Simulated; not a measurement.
# NaBa2ReO6, PBE: a self-consistent calculation at fixed positions

Program: an electronic-structure code (development build), plane waves with its own PAW datasets. The cell is a slab in vacuum. It was generated, and needn't be a real material.

## Input

Lengths are in Å, energies in eV and positions fractional. Keys for the starting density, mixing and convergence are left out.

```yaml
crystal:
  lattice:
    - [6.014194, 0.0, 0.0]
    - [-2.995548, -5.254637, 0.0]
    - [0.0, 0.0, 18.19141641]
  atoms:
    - { symbol: Na, position: [0.293983, 0.703886, 0.52351446] }
    - { symbol: Ba, position: [0.632867, 0.374279, 0.46573014] }
    - { symbol: Ba, position: [0.974415, 0.048058, 0.59654547] }
    - { symbol: Re, position: [0.958994, 0.042197, 0.39707645] }
    - { symbol: O, position: [0.111471, 0.893909, 0.45887313] }
    - { symbol: O, position: [0.121554, 0.335036, 0.45136412] }
    - { symbol: O, position: [0.478794, 0.515483, 0.59957331] }
    - { symbol: O, position: [0.481153, 0.056618, 0.60059894] }
    - { symbol: O, position: [0.930968, 0.523653, 0.60292355] }
    - { symbol: O, position: [0.669273, 0.895088, 0.45238974] }
kpoints:
  mp_grid: { grid: [4, 4, 1], shift: [0.0, 0.0, 0.0] }
magnetization:
  spin_polarized: false
scf:
  occupations: { method: fermi_dirac }
hamiltonian:
  pseudopotentials: { kind: paw }
  xc: pbe
basis:
  ecutwfc: 420
efield:
  axis: 3
  dipole_correction: true
```

## Result

- Free energy: -27651.8516 eV per cell, -2765.1852 eV per atom (its zero depends on the PAW datasets)
- Energy extrapolated to zero smearing: -27651.5983 eV per cell
- Valence electrons: 80
- k-points at the start of the run: 10
- Spin: not polarised

Electrons near each atom are the smooth valence density's integral over a sphere (radii in Å: Na 1.40, Ba 1.40, Re 1.40, O 0.95). The spheres may overlap, only waves up to 11 Å⁻¹ are summed, and the values aren't ionic charges.

| Atom | Electrons |
|---|---|
| Na 1 | 8.49 |
| Ba 2 | 7.32 |
| Ba 3 | 7.28 |
| Re 4 | 14.18 |
| O 5 | 5.58 |
| O 6 | 5.65 |
| O 7 | 5.30 |
| O 8 | 5.31 |
| O 9 | 5.30 |
| O 10 | 5.65 |

Long-wave Fourier components of the smooth valence density, as its integral over the cell times exp(-iG·r), in electrons:

| h k l | d, Å | Re | Im |
|---|---|---|---|
| 0 0 1 | 18.191 | -69.3 | 1.57 |
| 0 0 2 | 9.096 | 42.7 | -1.28 |
| 0 0 3 | 6.064 | -12.3 | -1.98 |
| 0 1 0 | 5.255 | 10.8 | -0.61 |
| 1 0 0 | 5.225 | 10.8 | -0.36 |
| 1 -1 0 | 5.215 | 7.98 | 7.57 |
| 0 1 1 | 5.048 | -10.4 | -8.43 |
| 0 1 -1 | 5.048 | -6.33 | 7.31 |
| 1 0 1 | 5.022 | -6.17 | -6.31 |
| 1 0 -1 | 5.022 | -10.3 | 9.14 |
| 1 -1 1 | 5.013 | -1.06 | -13.8 |
| 1 -1 -1 | 5.013 | -10.0 | 0.79 |
| 0 1 2 | 4.550 | 5.94 | 15.7 |
| 0 1 -2 | 4.550 | -1.21 | -8.92 |

This state isn't known to be the ground state.
